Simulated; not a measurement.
# Fe2O2Br2, r2SCAN +U: a self-consistent calculation at fixed positions

Program: an electronic-structure code (development build), plane waves with its own PAW datasets. The cell is a known structure type with other elements put in, then strained and with its atoms displaced. It was generated, and needn't be a real material.

## Input

Lengths are in Å, energies in eV and positions fractional. Keys for the starting density, mixing and convergence are left out.

```yaml
crystal:
  lattice:
    - [3.888869, -0.003715, -0.001572]
    - [-0.003269, 3.427459, -0.012175]
    - [-0.003206, -0.028223, 7.899957]
  atoms:
    - { symbol: Fe, position: [0.000294, 0.486327, 0.091166] }
    - { symbol: Fe, position: [0.485772, 0.026023, 0.906268] }
    - { symbol: O, position: [0.9957, 0.994603, 0.913663] }
    - { symbol: O, position: [0.494795, 0.483114, 0.079701] }
    - { symbol: Br, position: [0.011766, 0.997165, 0.310627] }
    - { symbol: Br, position: [0.486346, 0.512549, 0.710018] }
kpoints:
  mp_grid: { grid: [5, 5, 3], shift: [0.5, 0.0, 0.5] }
magnetization:
  spin_polarized: true
scf:
  occupations: { method: fermi_dirac }
hamiltonian:
  pseudopotentials: { kind: paw }
  xc: r2scan
  hubbard:
    projectors: all-electron-ortho-atomic
    sites: [{ species: Fe, l: d, u_eff: 2.51 }]
basis:
  ecutwfc: 500
```

## Result

- Free energy: -15693.3712 eV per cell, -2615.5619 eV per atom (its zero depends on the PAW datasets)
- Energy extrapolated to zero smearing: -15693.3702 eV per cell
- Valence electrons: 58
- k-points at the start of the run: 38
- Spin: collinear
- Total spin moment of the cell: about 10.0 μB

Electrons near each atom are the smooth valence density's integral over a sphere (radii in Å: Fe 1.40, O 0.95, Br 1.40). The spheres may overlap, only waves up to 11 Å⁻¹ are summed, and the values aren't ionic charges. The spin moments are the program's own, from other spheres that don't overlap.

| Atom | Electrons | Spin moment, μB |
|---|---|---|
| Fe 1 | 15.56 | 3.82 |
| Fe 2 | 15.82 | 3.79 |
| O 3 | 5.74 | 0.44 |
| O 4 | 5.75 | 0.42 |
| Br 5 | 6.19 | 0.23 |
| Br 6 | 6.31 | 0.21 |

Long-wave Fourier components of the smooth valence density, as its integral over the cell times exp(-iG·r), in electrons:

| h k l | d, Å | Re | Im |
|---|---|---|---|
| 0 0 1 | 7.900 | 31.1 | 0.65 |
| 0 0 2 | 3.950 | 8.34 | 1.29 |
| 1 0 0 | 3.889 | 0.03 | -1.83 |
| 1 0 -1 | 3.490 | -0.90 | 14.3 |
| 1 0 1 | 3.488 | 0.08 | -15.9 |
| 0 1 0 | 3.427 | -0.08 | -2.99 |
| 0 1 -1 | 3.152 | -0.65 | -13.8 |
| 0 1 1 | 3.136 | -0.64 | 8.32 |
| 1 0 -2 | 2.772 | -0.27 | 9.40 |
| 1 0 2 | 2.770 | 1.06 | -9.56 |
| 0 0 3 | 2.633 | -0.15 | -0.73 |
| 0 1 -2 | 2.598 | -0.61 | -29.4 |
| 0 1 2 | 2.580 | 0.00 | 26.5 |
| 1 -1 0 | 2.574 | -7.83 | -1.83 |

This state isn't known to be the ground state.
